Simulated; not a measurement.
# BaSm2CoO5, PBE: a self-consistent calculation at fixed positions

Program: an electronic-structure code (development build), plane waves with its own PAW datasets. The cell is disordered. It was generated, and needn't be a real material.

## Input

Lengths are in Å, energies in eV and positions fractional. Keys for the starting density, mixing and convergence are left out.

```yaml
crystal:
  lattice:
    - [5.457994, -0.417335, -0.076281]
    - [-1.485322, 5.241733, 0.323236]
    - [0.278251, 0.804981, 4.9351]
  atoms:
    - { symbol: Ba, position: [0.626082, 0.720711, 0.27682] }
    - { symbol: Sm, position: [0.10769, 0.961663, 0.651837] }
    - { symbol: Sm, position: [0.633665, 0.294032, 0.887768] }
    - { symbol: Co, position: [0.232692, 0.497956, 0.746495] }
    - { symbol: O, position: [0.060698, 0.452949, 0.123069] }
    - { symbol: O, position: [0.112709, 0.163681, 0.04725] }
    - { symbol: O, position: [0.615115, 0.793768, 0.761438] }
    - { symbol: O, position: [0.537971, 0.120667, 0.38864] }
    - { symbol: O, position: [0.875843, 0.41177, 0.4353] }
kpoints:
  mp_grid: { grid: [4, 4, 4], shift: [0.5, 0.5, 0.0] }
magnetization:
  spin_polarized: false
scf:
  occupations: { method: fermi_dirac }
  lower_state_search: "off"
hamiltonian:
  pseudopotentials: { kind: paw }
  xc: pbe
basis:
  ecutwfc: 420
```

## Result

- Free energy: -30390.7385 eV per cell, -3376.7487 eV per atom (its zero depends on the PAW datasets)
- Energy extrapolated to zero smearing: -30389.9662 eV per cell
- Valence electrons: 89
- k-points at the start of the run: 32
- Spin: not polarised

Electrons near each atom are the smooth valence density's integral over a sphere (radii in Å: Ba 1.40, Sm 1.40, Co 1.39, O 0.95). The spheres may overlap, only waves up to 11 Å⁻¹ are summed, and the values aren't ionic charges.

| Atom | Electrons |
|---|---|
| Ba 1 | 7.53 |
| Sm 2 | 13.70 |
| Sm 3 | 13.72 |
| Co 4 | 16.76 |
| O 5 | 5.46 |
| O 6 | 5.54 |
| O 7 | 5.59 |
| O 8 | 5.54 |
| O 9 | 5.46 |

Long-wave Fourier components of the smooth valence density, as its integral over the cell times exp(-iG·r), in electrons:

| h k l | d, Å | Re | Im |
|---|---|---|---|
| 1 0 0 | 5.109 | 1.87 | -5.67 |
| 0 1 0 | 4.995 | -9.16 | -10.3 |
| 0 0 1 | 4.882 | 1.02 | 21.0 |
| 1 -1 0 | 4.458 | -2.16 | 4.68 |
| 0 1 1 | 3.957 | -8.26 | -13.2 |
| 1 0 1 | 3.733 | 11.8 | 1.87 |
| 1 -1 -1 | 3.479 | 4.49 | -0.40 |
| 1 0 -1 | 3.356 | -15.0 | 0.47 |
| 0 1 -1 | 3.159 | -4.55 | -4.46 |
| 1 -1 1 | 3.132 | -1.92 | 8.70 |
| 1 1 0 | 3.064 | -0.21 | 2.86 |
| 1 1 1 | 2.866 | -11.6 | 14.7 |
| 2 -1 0 | 2.700 | 16.0 | -5.49 |
| 1 -2 0 | 2.649 | 22.3 | -28.4 |

This state isn't known to be the ground state.
